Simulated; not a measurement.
# H3CaCo, PBE: a self-consistent calculation at fixed positions

Program: an electronic-structure code (development build), plane waves with its own PAW datasets. The cell is a known structure type with other elements put in, then strained and with its atoms displaced. It was generated, and needn't be a real material.

## Input

Lengths are in Å, energies in eV and positions fractional. Keys for the starting density, mixing and convergence are left out.

```yaml
crystal:
  lattice:
    - [3.44454, 0.001895, -0.000973]
    - [0.001895, 3.453512, 0.000578]
    - [-0.000973, 0.000578, 3.448589]
  atoms:
    - { symbol: H, position: [0.510898, 0.019952, 0.975574] }
    - { symbol: H, position: [0.963064, 0.498733, 0.001011] }
    - { symbol: H, position: [0.975375, 0.02202, 0.52514] }
    - { symbol: Ca, position: [0.488515, 0.517738, 0.507981] }
    - { symbol: Co, position: [0.018311, 0.999022, 0.009846] }
kpoints:
  mp_grid: { grid: [5, 5, 5], shift: [0.0, 0.5, 0.0] }
magnetization:
  spin_polarized: false
scf:
  occupations: { method: methfessel_paxton, width: 0.1701 }
  lower_state_search: "off"
hamiltonian:
  pseudopotentials: { kind: paw }
  xc: pbe
basis:
  ecutwfc: 420
```

## Result

- Free energy: -6992.5088 eV per cell, -1398.5018 eV per atom (its zero depends on the PAW datasets)
- Energy extrapolated to zero smearing: -6992.5088 eV per cell
- Valence electrons: 30
- k-points at the start of the run: 63
- Spin: not polarised

Electrons near each atom are the smooth valence density's integral over a sphere (radii in Å: H 0.66, Ca 1.40, Co 1.39). The spheres may overlap, only waves up to 11 Å⁻¹ are summed, and the values aren't ionic charges.

| Atom | Electrons |
|---|---|
| H 1 | 0.70 |
| H 2 | 0.70 |
| H 3 | 0.70 |
| Ca 4 | 8.63 |
| Co 5 | 17.13 |

Long-wave Fourier components of the smooth valence density, as its integral over the cell times exp(-iG·r), in electrons:

| h k l | d, Å | Re | Im |
|---|---|---|---|
| 0 1 0 | 3.454 | 8.02 | 0.59 |
| 0 0 1 | 3.449 | 7.94 | -0.28 |
| 1 0 0 | 3.445 | 7.85 | -1.68 |
| 0 1 1 | 2.441 | 15.2 | -1.17 |
| 1 1 0 | 2.440 | 15.2 | -1.42 |
| 0 1 -1 | 2.440 | 15.2 | 0.29 |
| 1 0 -1 | 2.438 | 15.2 | 0.04 |
| 1 -1 0 | 2.438 | 15.0 | -0.51 |
| 1 0 1 | 2.436 | 15.0 | -1.78 |
| 1 1 -1 | 1.992 | 4.66 | -0.53 |
| 1 1 1 | 1.992 | 4.52 | -1.31 |
| 1 -1 -1 | 1.991 | 4.76 | -1.65 |
| 1 -1 1 | 1.990 | 4.52 | -2.44 |
| 0 2 0 | 1.727 | 12.0 | -0.68 |

This state isn't known to be the ground state.
